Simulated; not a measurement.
# Sb4V2Nd2, r2SCAN: a self-consistent calculation at fixed positions

Program: an electronic-structure code (development build), plane waves with its own PAW datasets. The cell is a known structure type with other elements put in, at an estimated volume. It was generated, and needn't be a real material.

## Input

Lengths are in Å, energies in eV and positions fractional. Keys for the starting density, mixing and convergence are left out.

```yaml
crystal:
  lattice:
    - [4.37415941, 0.0, 0.0]
    - [0.0, 4.37415941, 0.0]
    - [0.0, 0.0, 9.55940992]
  atoms:
    - { symbol: Sb, position: [0.75, 0.25, 0.5] }
    - { symbol: Sb, position: [0.25, 0.75, 0.5] }
    - { symbol: V, position: [0.75, 0.25, 0.0] }
    - { symbol: V, position: [0.25, 0.75, 0.0] }
    - { symbol: Nd, position: [0.25, 0.25, 0.2546] }
    - { symbol: Nd, position: [0.75, 0.75, 0.7454] }
    - { symbol: Sb, position: [0.25, 0.25, 0.6545] }
    - { symbol: Sb, position: [0.75, 0.75, 0.3455] }
kpoints:
  mp_grid: { grid: [4, 4, 2], shift: [0.5, 0.5, 0.5] }
magnetization:
  spin_polarized: false
scf:
  occupations: { method: cold, width: 0.0463 }
hamiltonian:
  pseudopotentials: { kind: paw }
  xc: r2scan
basis:
  ecutwfc: 500
```

## Result

- Free energy: -46505.1808 eV per cell, -5813.1476 eV per atom (its zero depends on the PAW datasets)
- Energy extrapolated to zero smearing: -46505.1795 eV per cell
- Valence electrons: 114
- k-points at the start of the run: 16 (the crystal's symmetry wasn't imposed)
- Spin: not polarised

Electrons near each atom are the smooth valence density's integral over a sphere (radii in Å: Sb 1.40, V 1.40, Nd 1.40). The spheres may overlap, only waves up to 11 Å⁻¹ are summed, and the values aren't ionic charges.

| Atom | Electrons |
|---|---|
| Sb 1 | 13.67 |
| Sb 2 | 13.67 |
| V 3 | 11.65 |
| V 4 | 11.65 |
| Nd 5 | 11.67 |
| Nd 6 | 11.67 |
| Sb 7 | 13.52 |
| Sb 8 | 13.52 |

Long-wave Fourier components of the smooth valence density, as its integral over the cell times exp(-iG·r), in electrons:

| h k l | d, Å | Re | Im |
|---|---|---|---|
| 0 0 1 | 9.559 | -20.0 | 0.00 |
| 0 0 2 | 4.780 | 16.4 | 0.00 |
| 0 1 1 | 3.978 | 0.29 | 0.00 |
| 0 1 -1 | 3.978 | -0.30 | 0.00 |
| 1 0 1 | 3.978 | 0.30 | 0.00 |
| 1 0 -1 | 3.978 | -0.29 | 0.00 |
| 0 1 2 | 3.227 | -16.5 | 0.00 |
| 0 1 -2 | 3.227 | 16.6 | 0.00 |
| 1 0 2 | 3.227 | -16.6 | 0.00 |
| 1 0 -2 | 3.227 | 16.5 | 0.00 |
| 0 0 3 | 3.187 | 18.1 | 0.00 |
| 1 1 0 | 3.093 | 3.16 | 0.00 |
| 1 -1 0 | 3.093 | -3.17 | 0.00 |
| 1 1 1 | 2.943 | 8.94 | 0.00 |

This state isn't known to be the ground state.
